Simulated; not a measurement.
# CaAl2Ge2, PBEsol: a self-consistent calculation at fixed positions

Program: an electronic-structure code (development build), plane waves with its own PAW datasets. The cell is a known structure type with other elements put in, at an estimated volume, with no exact symmetry. It was generated, and needn't be a real material.

## Input

Lengths are in Å, energies in eV and positions fractional. Keys for the starting density, mixing and convergence are left out.

```yaml
crystal:
  lattice:
    - [2.15398777, 3.66876348, -0.01420294]
    - [-2.14372942, 3.66284105, -0.04545405]
    - [0.05406538, -0.05958639, 7.33874937]
  atoms:
    - { symbol: Ca, position: [0.995454, 0.970634, 0.003251] }
    - { symbol: Al, position: [0.304893, 0.371018, 0.63916] }
    - { symbol: Al, position: [0.677354, 0.649947, 0.357929] }
    - { symbol: Ge, position: [0.308504, 0.303825, 0.269667] }
    - { symbol: Ge, position: [0.681486, 0.662772, 0.747137] }
kpoints:
  mp_grid: { grid: [5, 5, 3], shift: [0.0, 0.0, 0.0] }
magnetization:
  spin_polarized: false
scf:
  occupations: { method: gaussian, width: 0.0368 }
  lower_state_search: "off"
hamiltonian:
  pseudopotentials: { kind: paw }
  xc: pbesol
basis:
  ecutwfc: 420
```

## Result

- Free energy: -11351.3774 eV per cell, -2270.2755 eV per atom (its zero depends on the PAW datasets)
- Energy extrapolated to zero smearing: -11351.3770 eV per cell
- Valence electrons: 44
- k-points at the start of the run: 38
- Spin: not polarised

Electrons near each atom are the smooth valence density's integral over a sphere (radii in Å: Ca 1.40, Al 1.40, Ge 1.40). The spheres may overlap, only waves up to 11 Å⁻¹ are summed, and the values aren't ionic charges.

| Atom | Electrons |
|---|---|
| Ca 1 | 8.43 |
| Al 2 | 2.00 |
| Al 3 | 1.99 |
| Ge 4 | 13.12 |
| Ge 5 | 13.08 |

Long-wave Fourier components of the smooth valence density, as its integral over the cell times exp(-iG·r), in electrons:

| h k l | d, Å | Re | Im |
|---|---|---|---|
| 0 0 1 | 7.337 | 4.05 | -0.10 |
| 1 0 0 | 3.712 | -2.66 | -0.12 |
| 0 1 0 | 3.703 | -4.07 | 0.29 |
| 0 0 2 | 3.669 | -15.2 | 1.98 |
| 1 1 0 | 3.665 | -8.79 | -0.58 |
| 0 1 -1 | 3.334 | 24.6 | 4.28 |
| 1 0 1 | 3.318 | -11.0 | 0.54 |
| 1 0 -1 | 3.307 | 24.7 | 1.90 |
| 1 1 -1 | 3.301 | -6.86 | -1.31 |
| 0 1 1 | 3.278 | -10.6 | 0.00 |
| 1 1 1 | 3.258 | 21.3 | 2.49 |
| 0 1 -2 | 2.634 | 10.4 | 2.17 |
| 1 0 2 | 2.615 | 13.8 | -0.77 |
| 1 1 -2 | 2.614 | 17.7 | 4.53 |

This state isn't known to be the ground state.
